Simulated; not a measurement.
# Pd2B2Gd2, r2SCAN +U: a self-consistent calculation at fixed positions

Program: an electronic-structure code (development build), plane waves with its own PAW datasets. The cell is a known structure type with other elements put in, then strained and with its atoms displaced. It was generated, and needn't be a real material.

## Input

Lengths are in Å, energies in eV and positions fractional. Keys for the starting density, mixing and convergence are left out.

```yaml
crystal:
  lattice:
    - [3.935219, 0.0373, 0.006026]
    - [0.0373, 3.910892, 0.02758]
    - [0.009511, 0.043528, 6.339509]
  atoms:
    - { symbol: Pd, position: [0.760332, 0.24215, 0.017763] }
    - { symbol: Pd, position: [0.250754, 0.746585, 0.997701] }
    - { symbol: B, position: [0.282426, 0.233108, 0.177486] }
    - { symbol: B, position: [0.723926, 0.767227, 0.833374] }
    - { symbol: Gd, position: [0.268807, 0.196917, 0.705237] }
    - { symbol: Gd, position: [0.724547, 0.750827, 0.310504] }
kpoints:
  mp_grid: { grid: [5, 5, 3], shift: [0.5, 0.0, 0.0] }
magnetization:
  spin_polarized: false
scf:
  occupations: { method: fermi_dirac }
hamiltonian:
  pseudopotentials: { kind: paw }
  xc: r2scan
  hubbard:
    projectors: all-electron-ortho-atomic
    sites: [{ species: Gd, l: f, u_eff: 5.41 }]
basis:
  ecutwfc: 500
```

## Result

- Free energy: -32959.1442 eV per cell, -5493.1907 eV per atom (its zero depends on the PAW datasets)
- Energy extrapolated to zero smearing: -32959.0709 eV per cell
- Valence electrons: 78
- k-points at the start of the run: 38
- Spin: not polarised

Electrons near each atom are the smooth valence density's integral over a sphere (radii in Å: Pd 1.40, B 1.15, Gd 1.40). The spheres may overlap, only waves up to 11 Å⁻¹ are summed, and the values aren't ionic charges.

| Atom | Electrons |
|---|---|
| Pd 1 | 17.91 |
| Pd 2 | 17.93 |
| B 3 | 2.78 |
| B 4 | 2.78 |
| Gd 5 | 16.19 |
| Gd 6 | 16.15 |

Eigenvalues of the Hubbard occupation matrices (for one spin):

- Gd 5 4f: 0.00 0.00 0.00 0.97 0.97 0.98 0.98
- Gd 6 4f: 0.00 0.00 0.00 0.97 0.97 0.98 0.98

Long-wave Fourier components of the smooth valence density, as its integral over the cell times exp(-iG·r), in electrons:

| h k l | d, Å | Re | Im |
|---|---|---|---|
| 0 0 1 | 6.339 | 24.6 | -1.15 |
| 1 0 0 | 3.935 | -3.50 | -0.08 |
| 0 1 0 | 3.910 | 5.12 | 0.72 |
| 0 1 1 | 3.349 | 16.2 | 2.47 |
| 1 0 1 | 3.347 | 22.0 | -0.68 |
| 1 0 -1 | 3.339 | -18.9 | -1.44 |
| 0 1 -1 | 3.308 | -17.2 | -4.57 |
| 0 0 2 | 3.170 | 4.47 | -0.47 |
| 1 1 0 | 2.800 | -0.31 | -3.62 |
| 1 -1 0 | 2.748 | -0.58 | -1.20 |
| 1 1 1 | 2.573 | 26.0 | -0.06 |
| 1 1 -1 | 2.550 | 24.4 | 2.23 |
| 1 -1 -1 | 2.528 | -29.4 | 1.47 |
| 1 -1 1 | 2.514 | -19.8 | 2.40 |

A later search on this cell and these settings reached a state 2.2 meV per atom lower, so the state above isn't the ground state.
